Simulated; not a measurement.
# Ni6S8, a composed functional: a self-consistent calculation at fixed positions

Program: an electronic-structure code (development build), plane waves with its own PAW datasets. The cell is a known structure type with other elements put in, at an estimated volume. It was generated, and needn't be a real material.

## Input

Lengths are in Å, energies in eV and positions fractional. Keys for the starting density, mixing and convergence are left out.

```yaml
crystal:
  lattice:
    - [0.0, 4.768185, 4.768185]
    - [4.768185, 0.0, 4.768185]
    - [4.768185, 4.768185, 0.0]
  atoms:
    - { symbol: Ni, position: [0.0, 0.0, 0.0] }
    - { symbol: Ni, position: [0.25, 0.25, 0.25] }
    - { symbol: Ni, position: [0.625, 0.625, 0.625] }
    - { symbol: Ni, position: [0.125, 0.625, 0.625] }
    - { symbol: Ni, position: [0.625, 0.625, 0.125] }
    - { symbol: Ni, position: [0.625, 0.125, 0.625] }
    - { symbol: S, position: [0.865, 0.865, 0.865] }
    - { symbol: S, position: [0.845, 0.385, 0.385] }
    - { symbol: S, position: [0.865, 0.865, 0.405] }
    - { symbol: S, position: [0.385, 0.845, 0.385] }
    - { symbol: S, position: [0.405, 0.865, 0.865] }
    - { symbol: S, position: [0.385, 0.385, 0.385] }
    - { symbol: S, position: [0.865, 0.405, 0.865] }
    - { symbol: S, position: [0.385, 0.385, 0.845] }
kpoints:
  mp_grid: { grid: [3, 3, 3], shift: [0.0, 0.0, 0.0] }
magnetization:
  spin_polarized: false
scf:
  occupations: { method: fermi_dirac, width: 0.0363 }
  lower_state_search: "off"
hamiltonian:
  pseudopotentials: { kind: paw }
  xc: { exchange: rpbe, correlation: pbe }
basis:
  ecutwfc: 420
```

## Result

- Free energy: -42317.2856 eV per cell, -3022.6633 eV per atom (its zero depends on the PAW datasets)
- Energy extrapolated to zero smearing: -42317.2692 eV per cell
- Valence electrons: 156
- k-points at the start of the run: 4
- Spin: not polarised

Electrons near each atom are the smooth valence density's integral over a sphere (radii in Å: Ni 1.38, S 1.32). The spheres may overlap, only waves up to 11 Å⁻¹ are summed, and the values aren't ionic charges.

| Atom | Electrons |
|---|---|
| Ni 1 | 17.79 |
| Ni 2 | 17.79 |
| Ni 3 | 18.05 |
| Ni 4 | 18.05 |
| Ni 5 | 18.05 |
| Ni 6 | 18.05 |
| S 7 | 5.43 |
| S 8 | 5.43 |
| S 9 | 5.43 |
| S 10 | 5.43 |
| S 11 | 5.43 |
| S 12 | 5.43 |
| S 13 | 5.43 |
| S 14 | 5.43 |

Long-wave Fourier components of the smooth valence density, as its integral over the cell times exp(-iG·r), in electrons:

| h k l | d, Å | Re | Im |
|---|---|---|---|
| 0 0 1 | 5.506 | -9.21 | 9.21 |
| 0 1 0 | 5.506 | -9.21 | 9.21 |
| 1 0 0 | 5.506 | -9.21 | 9.21 |
| 1 1 1 | 5.506 | -9.21 | -9.21 |
| 0 1 -1 | 3.372 | 28.9 | 0.00 |
| 1 0 -1 | 3.372 | 28.9 | 0.00 |
| 1 1 2 | 3.372 | 28.9 | 0.00 |
| 1 -1 0 | 3.372 | 28.9 | 0.00 |
| 1 2 1 | 3.372 | 28.9 | 0.00 |
| 2 1 1 | 3.372 | 28.9 | 0.00 |
| 0 1 2 | 2.875 | 31.6 | 31.6 |
| 0 2 1 | 2.875 | 31.6 | 31.6 |
| 1 0 2 | 2.875 | 31.6 | 31.6 |
| 1 1 -1 | 2.875 | 31.6 | -31.6 |

This state isn't known to be the ground state.
